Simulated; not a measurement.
# Au8Pb4K2, r2SCAN: a self-consistent calculation at fixed positions

Program: an electronic-structure code (development build), plane waves with its own PAW datasets. The cell is a known structure type with other elements put in, at an estimated volume. It was generated, and needn't be a real material.

## Input

Lengths are in Å, energies in eV and positions fractional. Keys for the starting density, mixing and convergence are left out.

```yaml
crystal:
  lattice:
    - [-4.502386, 4.502386, 4.347017]
    - [4.502386, -4.502386, 4.347017]
    - [4.502386, 4.502386, -4.347017]
  atoms:
    - { symbol: Au, position: [0.98457, 0.48457, 0.79966] }
    - { symbol: Au, position: [0.48457, 0.68491, 0.5] }
    - { symbol: Au, position: [0.68491, 0.18491, 0.20034] }
    - { symbol: Au, position: [0.18491, 0.98457, 0.5] }
    - { symbol: Au, position: [0.51543, 0.31509, 0.5] }
    - { symbol: Au, position: [0.01543, 0.51543, 0.20034] }
    - { symbol: Au, position: [0.81509, 0.01543, 0.5] }
    - { symbol: Au, position: [0.31509, 0.81509, 0.79966] }
    - { symbol: Pb, position: [0.6466, 0.1466, 0.7932] }
    - { symbol: Pb, position: [0.1466, 0.3534, 0.5] }
    - { symbol: Pb, position: [0.3534, 0.8534, 0.2068] }
    - { symbol: Pb, position: [0.8534, 0.6466, 0.5] }
    - { symbol: K, position: [0.25, 0.25, 0.0] }
    - { symbol: K, position: [0.75, 0.75, 0.0] }
kpoints:
  mp_grid: { grid: [3, 3, 3], shift: [0.5, 0.5, 0.5] }
magnetization:
  spin_polarized: false
scf:
  occupations: { method: fermi_dirac }
  lower_state_search: "off"
hamiltonian:
  pseudopotentials: { kind: paw }
  xc: r2scan
basis:
  ecutwfc: 500
```

## Result

- Free energy: -156078.6064 eV per cell, -11148.4719 eV per atom (its zero depends on the PAW datasets)
- Energy extrapolated to zero smearing: -156078.5237 eV per cell
- Valence electrons: 226
- k-points at the start of the run: 6
- Spin: not polarised

Electrons near each atom are the smooth valence density's integral over a sphere (radii in Å: Au 1.40, Pb 1.40, K 1.40). The spheres may overlap, only waves up to 11 Å⁻¹ are summed, and the values aren't ionic charges.

| Atom | Electrons |
|---|---|
| Au 1 | 17.84 |
| Au 2 | 17.84 |
| Au 3 | 17.84 |
| Au 4 | 17.84 |
| Au 5 | 17.84 |
| Au 6 | 17.84 |
| Au 7 | 17.84 |
| Au 8 | 17.84 |
| Pb 9 | 12.03 |
| Pb 10 | 12.03 |
| Pb 11 | 12.03 |
| Pb 12 | 12.03 |
| K 13 | 7.83 |
| K 14 | 7.83 |

Long-wave Fourier components of the smooth valence density, as its integral over the cell times exp(-iG·r), in electrons:

| h k l | d, Å | Re | Im |
|---|---|---|---|
| 0 0 1 | 6.367 | -49.3 | 0.00 |
| 1 -1 0 | 6.367 | -49.3 | 0.00 |
| 1 -1 1 | 4.502 | -35.3 | 0.00 |
| 1 -1 -1 | 4.502 | -35.3 | 0.00 |
| 1 1 -1 | 4.347 | -31.1 | 0.00 |
| 0 1 1 | 3.654 | -15.2 | 0.00 |
| 0 1 -2 | 3.654 | 15.2 | 0.00 |
| 1 0 1 | 3.654 | 15.2 | 0.00 |
| 1 0 -2 | 3.654 | -15.2 | 0.00 |
| 1 -2 0 | 3.654 | 15.2 | 0.00 |
| 1 -2 1 | 3.654 | -15.2 | 0.00 |
| 2 -1 0 | 3.654 | -15.2 | 0.00 |
| 2 -1 -1 | 3.654 | 15.2 | 0.00 |
| 0 2 -1 | 3.590 | -6.53 | 0.00 |

This state isn't known to be the ground state.
